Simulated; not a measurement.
# Ge2Cr2S2, LDA with spin-orbit coupling: a self-consistent calculation at fixed positions

Program: an electronic-structure code (development build), plane waves with its own PAW datasets. The cell is a known structure type with other elements put in, at an estimated volume. It was generated, and needn't be a real material.

## Input

Lengths are in Å, energies in eV and positions fractional. Keys for the starting density, mixing and convergence are left out.

```yaml
crystal:
  lattice:
    - [3.48193739, 0.0, 0.0]
    - [0.0, 3.48193739, 0.0]
    - [0.0, 0.0, 7.71620482]
  atoms:
    - { symbol: Ge, position: [0.0, 0.0, 0.0] }
    - { symbol: Ge, position: [0.5, 0.5, 0.0] }
    - { symbol: Cr, position: [0.0, 0.5, 0.277], spin: 3, spin_axis: [0.0, 0.0, 1.0] }
    - { symbol: Cr, position: [0.5, 0.0, 0.723], spin: 3, spin_axis: [0.0, 0.0, 1.0] }
    - { symbol: S, position: [0.0, 0.5, 0.622] }
    - { symbol: S, position: [0.5, 0.0, 0.378] }
kpoints:
  mp_grid: { grid: [5, 5, 3], shift: [0.0, 0.0, 0.0] }
magnetization:
  noncollinear: true
  spin_orbit: true
scf:
  occupations: { method: fermi_dirac }
hamiltonian:
  pseudopotentials: { kind: paw_fr }
  xc: lda
basis:
  ecutwfc: 420
```

## Result

- Free energy: -16817.0018 eV per cell, -2802.8336 eV per atom (its zero depends on the PAW datasets)
- Energy extrapolated to zero smearing: -16816.9455 eV per cell
- Valence electrons: 68
- k-points at the start of the run: 12
- Spin: spinor wavefunctions
- Total spin moment of the cell: about (0.0, 0.0, 4.7) μB

Electrons near each atom are the smooth valence density's integral over a sphere (radii in Å: Ge 1.40, Cr 1.40, S 1.32). The spheres may overlap, only waves up to 11 Å⁻¹ are summed, and the values aren't ionic charges. The spin moments are the program's own, under a smooth weight round each atom that overlaps its neighbours', so an atom can show some of a neighbour's spin and they needn't add up to the total.

| Atom | Electrons | Spin moment (x, y, z), μB |
|---|---|---|
| Ge 1 | 13.32 | 0.00, 0.00, -0.08 |
| Ge 2 | 13.32 | 0.00, 0.00, -0.08 |
| Cr 3 | 13.17 | 0.00, 0.00, 2.32 |
| Cr 4 | 13.17 | 0.00, 0.00, 2.32 |
| S 5 | 5.25 | 0.00, 0.00, -0.09 |
| S 6 | 5.25 | 0.00, 0.00, -0.09 |

Long-wave Fourier components of the smooth valence density, as its integral over the cell times exp(-iG·r), in electrons:

| h k l | d, Å | Re | Im |
|---|---|---|---|
| 0 0 1 | 7.716 | 14.1 | 0.00 |
| 0 0 2 | 3.858 | 1.85 | 0.00 |
| 0 1 1 | 3.174 | 0.00 | 15.2 |
| 0 1 -1 | 3.174 | 0.00 | -15.2 |
| 1 0 1 | 3.174 | 0.00 | -15.2 |
| 1 0 -1 | 3.174 | 0.00 | 15.2 |
| 0 1 2 | 2.585 | 0.00 | -1.72 |
| 0 1 -2 | 2.585 | 0.00 | 1.72 |
| 1 0 2 | 2.585 | 0.00 | 1.72 |
| 1 0 -2 | 2.585 | 0.00 | -1.72 |
| 0 0 3 | 2.572 | 28.1 | 0.00 |
| 1 1 0 | 2.462 | -2.41 | 0.00 |
| 1 -1 0 | 2.462 | -2.41 | 0.00 |
| 1 1 1 | 2.346 | 21.2 | 0.00 |

This state isn't known to be the ground state.
